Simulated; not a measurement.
# Nd4Ni3O8, a composed functional: a self-consistent calculation at fixed positions

Program: an electronic-structure code (development build), plane waves with its own PAW datasets. The cell is a slab in vacuum. It was generated, and needn't be a real material.

## Input

Lengths are in Å, energies in eV and positions fractional. Keys for the starting density, mixing and convergence are left out.

```yaml
crystal:
  lattice:
    - [3.899217, 0.0, 0.0]
    - [-0.000585, 3.888491, 0.0]
    - [0.0, 0.0, 20.349609]
  atoms:
    - { symbol: Nd, position: [0.262148, 0.20482, 0.424107] }
    - { symbol: Nd, position: [0.225017, 0.200096, 0.260735] }
    - { symbol: Nd, position: [0.238945, 0.204963, 0.588288] }
    - { symbol: Nd, position: [0.225575, 0.233594, 0.091586] }
    - { symbol: Ni, position: [0.729389, 0.710041, 0.336394] }
    - { symbol: Ni, position: [0.708958, 0.727201, 0.180864] }
    - { symbol: Ni, position: [0.734156, 0.703929, 0.493456] }
    - { symbol: O, position: [0.210842, 0.694921, 0.339551] }
    - { symbol: O, position: [0.727512, 0.224869, 0.343552] }
    - { symbol: O, position: [0.194787, 0.701962, 0.188736] }
    - { symbol: O, position: [0.744736, 0.218704, 0.183354] }
    - { symbol: O, position: [0.229968, 0.709622, 0.504433] }
    - { symbol: O, position: [0.764368, 0.241798, 0.49595] }
    - { symbol: O, position: [0.23806, 0.699368, 0.028833] }
    - { symbol: O, position: [0.746504, 0.253821, 0.026043] }
kpoints:
  mp_grid: { grid: [5, 5, 1], shift: [0.5, 0.5, 0.0] }
magnetization:
  spin_polarized: false
scf:
  occupations: { method: fermi_dirac }
  lower_state_search: standard
hamiltonian:
  pseudopotentials: { kind: paw }
  xc: { exchange: r2scan, correlation: pbe }
basis:
  ecutwfc: 500
```

## Result

- Free energy: -51457.0364 eV per cell, -3430.4691 eV per atom (its zero depends on the PAW datasets)
- Valence electrons: 158
- Spin: not polarised

Electrons near each atom are the smooth valence density's integral over a sphere (radii in Å: Nd 1.40, Ni 1.38, O 0.95). The spheres may overlap, only waves up to 11 Å⁻¹ are summed, and the values aren't ionic charges.

| Atom | Electrons |
|---|---|
| Nd 1 | 11.55 |
| Nd 2 | 11.57 |
| Nd 3 | 11.44 |
| Nd 4 | 11.47 |
| Ni 5 | 18.19 |
| Ni 6 | 18.08 |
| Ni 7 | 18.26 |
| O 8 | 5.75 |
| O 9 | 5.75 |
| O 10 | 5.74 |
| O 11 | 5.74 |
| O 12 | 5.73 |
| O 13 | 5.77 |
| O 14 | 5.44 |
| O 15 | 5.42 |

Long-wave Fourier components of the smooth valence density, as its integral over the cell times exp(-iG·r), in electrons:

| h k l | d, Å | Re | Im |
|---|---|---|---|
| 0 0 1 | 20.350 | -34.7 | -75.4 |
| 0 0 2 | 10.175 | 13.8 | -8.97 |
| 0 0 3 | 6.783 | -17.0 | -1.70 |
| 0 0 4 | 5.087 | 9.37 | -7.93 |
| 0 0 5 | 4.070 | -2.14 | 12.4 |
| 1 0 0 | 3.899 | -1.26 | 11.1 |
| 0 1 0 | 3.889 | -6.10 | 10.3 |
| 1 0 1 | 3.829 | 15.9 | -6.36 |
| 1 0 -1 | 3.829 | -13.0 | -9.99 |
| 0 1 1 | 3.819 | 15.2 | -4.19 |
| 0 1 -1 | 3.819 | -12.5 | -12.0 |
| 1 0 2 | 3.641 | -9.41 | -6.27 |
| 1 0 -2 | 3.641 | 11.3 | -3.03 |
| 0 1 2 | 3.632 | -11.4 | -8.64 |

This state isn't known to be the ground state.
